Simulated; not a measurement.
# Mo2Te2Co2, PBE +U with spin-orbit coupling: a self-consistent calculation at fixed positions

Program: an electronic-structure code (development build), plane waves with its own PAW datasets. The cell matches entry 1521136 of the Crystallography Open Database, at 0.994 times its volume per atom.

## Input

Lengths are in Å, energies in eV and positions fractional. Keys for the starting density, mixing and convergence are left out.

```yaml
crystal:
  lattice:
    - [5.232146, 0.0, 0.0]
    - [0.0, 5.041349, 0.0]
    - [0.0, 0.0, 8.824556]
  atoms:
    - { symbol: Mo, position: [0.0, 0.0, 0.5498] }
    - { symbol: Mo, position: [0.5, 0.5, 0.4502] }
    - { symbol: Te, position: [0.0, 0.0, 0.0127] }
    - { symbol: Te, position: [0.5, 0.5, 0.9873] }
    - { symbol: Co, position: [0.0, 0.5, 0.2725] }
    - { symbol: Co, position: [0.5, 0.0, 0.7275] }
kpoints:
  mp_grid: { grid: [4, 4, 2], shift: [0.0, 0.5, 0.0] }
magnetization:
  noncollinear: true
  spin_orbit: true
scf:
  occupations: { method: fermi_dirac, width: 0.0614 }
hamiltonian:
  pseudopotentials: { kind: paw_fr }
  xc: pbe
  hubbard:
    projectors: all-electron-ortho-atomic
    sites: [{ species: Mo, l: d, u_eff: 4.04 }]
basis:
  ecutwfc: 420
```

## Result

- Free energy: -34109.2316 eV per cell, -5684.8719 eV per atom (its zero depends on the PAW datasets)
- Energy extrapolated to zero smearing: -34109.1200 eV per cell
- Valence electrons: 94
- k-points at the start of the run: 12
- Spin: spinor wavefunctions, with every site's spin moment under 0.01 μB

Electrons near each atom are the smooth valence density's integral over a sphere (radii in Å: Mo 1.40, Te 1.40, Co 1.39). The spheres may overlap, only waves up to 11 Å⁻¹ are summed, and the values aren't ionic charges.

| Atom | Electrons |
|---|---|
| Mo 1 | 11.91 |
| Mo 2 | 11.91 |
| Te 3 | 13.79 |
| Te 4 | 13.79 |
| Co 5 | 15.87 |
| Co 6 | 15.87 |

Eigenvalues of the Hubbard occupation matrices (spin and orbital together):

- Mo 1 4d: 0.06 0.06 0.12 0.12 0.26 0.26 0.96 0.96 0.97 0.97
- Mo 2 4d: 0.06 0.06 0.12 0.12 0.26 0.26 0.96 0.96 0.97 0.97

Long-wave Fourier components of the smooth valence density, as its integral over the cell times exp(-iG·r), in electrons:

| h k l | d, Å | Re | Im |
|---|---|---|---|
| 0 0 1 | 8.825 | 0.55 | 0.00 |
| 1 0 1 | 4.500 | 0.00 | -24.6 |
| 1 0 -1 | 4.500 | 0.00 | 24.6 |
| 0 0 2 | 4.412 | 12.5 | 0.00 |
| 0 1 1 | 4.377 | 0.00 | 33.0 |
| 0 1 -1 | 4.377 | 0.00 | -33.0 |
| 1 1 0 | 3.630 | 12.2 | 0.00 |
| 1 -1 0 | 3.630 | 12.2 | 0.00 |
| 1 0 2 | 3.373 | 0.00 | -5.55 |
| 1 0 -2 | 3.373 | 0.00 | 5.55 |
| 1 1 1 | 3.357 | 8.17 | 0.00 |
| 1 1 -1 | 3.357 | 8.17 | 0.00 |
| 1 -1 1 | 3.357 | 8.17 | 0.00 |
| 1 -1 -1 | 3.357 | 8.17 | 0.00 |

A later search on this cell and these settings reached a state 1220 meV per atom lower, so the state above isn't the ground state.
